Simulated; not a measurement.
# Hg6Si2O7, r2SCAN: a self-consistent calculation at fixed positions

Program: an electronic-structure code (development build), plane waves with its own PAW datasets. The cell is strained, with displaced atoms. It was generated, and needn't be a real material.

## Input

Lengths are in Å, energies in eV and positions fractional. Keys for the starting density, mixing and convergence are left out.

```yaml
crystal:
  lattice:
    - [5.853705, 3.857183, -0.108937]
    - [5.858273, -3.864176, -0.00319]
    - [2.263037, 0.075329, -5.554318]
  atoms:
    - { symbol: Hg, position: [0.113129, 0.128264, 0.934017] }
    - { symbol: Hg, position: [0.894428, 0.857579, 0.038024] }
    - { symbol: Hg, position: [0.371023, 0.881563, 0.404698] }
    - { symbol: Hg, position: [0.139639, 0.649839, 0.578149] }
    - { symbol: Hg, position: [0.63631, 0.123956, 0.589721] }
    - { symbol: Hg, position: [0.873201, 0.358454, 0.407081] }
    - { symbol: Si, position: [0.64659, 0.639637, 0.921943] }
    - { symbol: Si, position: [0.335199, 0.345575, 0.135696] }
    - { symbol: O, position: [0.288196, 0.338449, 0.920655] }
    - { symbol: O, position: [0.72399, 0.684617, 0.094452] }
    - { symbol: O, position: [0.466585, 0.14509, 0.292461] }
    - { symbol: O, position: [0.840171, 0.552281, 0.70671] }
    - { symbol: O, position: [0.510891, 0.877565, 0.696515] }
    - { symbol: O, position: [0.12649, 0.503467, 0.262439] }
    - { symbol: O, position: [0.518613, 0.480259, 0.990015] }
kpoints:
  mp_grid: { grid: [3, 3, 3], shift: [0.5, 0.5, 0.0] }
magnetization:
  spin_polarized: false
scf:
  occupations: { method: fermi_dirac, width: 0.0183 }
  lower_state_search: "off"
hamiltonian:
  pseudopotentials: { kind: paw }
  xc: r2scan
basis:
  ecutwfc: 500
```

## Result

- Free energy: -88223.8188 eV per cell, -5881.5879 eV per atom (its zero depends on the PAW datasets)
- Energy extrapolated to zero smearing: -88223.8188 eV per cell
- Valence electrons: 170
- k-points at the start of the run: 14
- Spin: not polarised

Electrons near each atom are the smooth valence density's integral over a sphere (radii in Å: Hg 1.40, Si 1.40, O 0.95). The spheres may overlap, only waves up to 11 Å⁻¹ are summed, and the values aren't ionic charges.

| Atom | Electrons |
|---|---|
| Hg 1 | 18.49 |
| Hg 2 | 18.75 |
| Hg 3 | 18.73 |
| Hg 4 | 18.57 |
| Hg 5 | 18.66 |
| Hg 6 | 18.60 |
| Si 7 | 7.55 |
| Si 8 | 8.40 |
| O 9 | 5.95 |
| O 10 | 6.04 |
| O 11 | 5.90 |
| O 12 | 5.82 |
| O 13 | 5.68 |
| O 14 | 5.87 |
| O 15 | 5.97 |

Long-wave Fourier components of the smooth valence density, as the integral over the cell of the density times exp(-iG·r), in electrons:

| h k l | d, Å | Re | Im |
|---|---|---|---|
| 0 1 0 | 6.316 | 9.53 | 2.03 |
| 1 0 0 | 6.246 | 12.0 | -0.55 |
| 0 0 1 | 5.531 | -11.9 | -0.02 |
| 1 1 0 | 5.402 | -12.7 | 0.99 |
| 1 1 1 | 4.932 | -14.7 | 4.65 |
| 1 0 1 | 4.762 | 15.4 | 0.53 |
| 0 1 1 | 4.656 | 5.80 | 3.38 |
| 1 -1 0 | 3.860 | -22.5 | -4.49 |
| 0 1 -1 | 3.796 | 4.32 | -3.05 |
| 1 0 -1 | 3.713 | 15.2 | 0.55 |
| 2 1 1 | 3.384 | -6.87 | -0.28 |
| 1 2 1 | 3.366 | -7.28 | -3.73 |
| 1 1 -1 | 3.282 | 6.38 | -0.91 |
| 1 2 0 | 3.278 | -10.4 | -3.94 |

This state isn't known to be the ground state.
